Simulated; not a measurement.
# Li3Mg3Tl3, ωPBEh: a self-consistent calculation at fixed positions

Program: an electronic-structure code (development build), plane waves with its own PAW datasets. The cell is a known structure type with other elements put in, at an estimated volume. It was generated, and needn't be a real material.

## Input

Lengths are in Å, energies in eV and positions fractional. Keys for the starting density, mixing and convergence are left out.

```yaml
crystal:
  lattice:
    - [6.989959, 0.0, 0.0]
    - [-3.49498, 6.053486, 0.0]
    - [0.0, 0.0, 4.275032]
  atoms:
    - { symbol: Li, position: [0.42374, 0.0, 0.0] }
    - { symbol: Li, position: [0.57626, 0.57626, 0.0] }
    - { symbol: Li, position: [0.0, 0.42374, 0.0] }
    - { symbol: Mg, position: [0.7552, 0.0, 0.5] }
    - { symbol: Mg, position: [0.2448, 0.2448, 0.5] }
    - { symbol: Mg, position: [0.0, 0.7552, 0.5] }
    - { symbol: Tl, position: [0.0, 0.0, 0.0] }
    - { symbol: Tl, position: [0.6667, 0.3333, 0.5] }
    - { symbol: Tl, position: [0.3333, 0.6667, 0.5] }
kpoints:
  mp_grid: { grid: [2, 2, 3], shift: [0, 0, 0] }
magnetization:
  spin_polarized: false
scf:
  occupations: { method: gaussian, width: 0.0594 }
hamiltonian:
  pseudopotentials: { kind: paw }
  xc: wpbeh
basis:
  ecutwfc: 420
```

## Result

The hybrid ran on the mesh above. Its free energy and density were then corrected to a 3×3×4 mesh, by adding the change that a PBE run showed between the two meshes.

- Free energy: -40695.0796 eV per cell, -4521.6755 eV per atom (its zero depends on the PAW datasets)
- Valence electrons: 78
- k-points at the start of the run: 6
- Spin: not polarised

Electrons near each atom are the smooth valence density's integral over a sphere (radii in Å: Li 1.40, Mg 1.40, Tl 1.40). The spheres may overlap, only waves up to 11 Å⁻¹ are summed, and the values aren't ionic charges.

| Atom | Electrons |
|---|---|
| Li 1 | 2.60 |
| Li 2 | 2.60 |
| Li 3 | 2.60 |
| Mg 4 | 9.13 |
| Mg 5 | 9.13 |
| Mg 6 | 9.13 |
| Tl 7 | 11.59 |
| Tl 8 | 11.46 |
| Tl 9 | 11.46 |

Long-wave Fourier components of the smooth valence density, as its integral over the cell times exp(-iG·r), in electrons:

| h k l | d, Å | Re | Im |
|---|---|---|---|
| 0 1 0 | 6.053 | 7.55 | 0.00 |
| 1 0 0 | 6.053 | 7.55 | 0.00 |
| 1 -1 0 | 6.053 | 7.54 | 0.00 |
| 0 0 1 | 4.275 | -27.0 | 0.00 |
| 1 1 0 | 3.495 | 14.6 | 11.1 |
| 1 -2 0 | 3.495 | 14.6 | 11.1 |
| 2 -1 0 | 3.495 | 14.6 | -11.1 |
| 0 1 1 | 3.492 | 6.42 | 0.00 |
| 0 1 -1 | 3.492 | 6.42 | 0.00 |
| 1 0 1 | 3.492 | 6.42 | 0.00 |
| 1 0 -1 | 3.492 | 6.42 | 0.00 |
| 1 -1 1 | 3.492 | 6.44 | 0.00 |
| 1 -1 -1 | 3.492 | 6.44 | 0.00 |
| 0 2 0 | 3.027 | -3.08 | 0.00 |

This state isn't known to be the ground state.
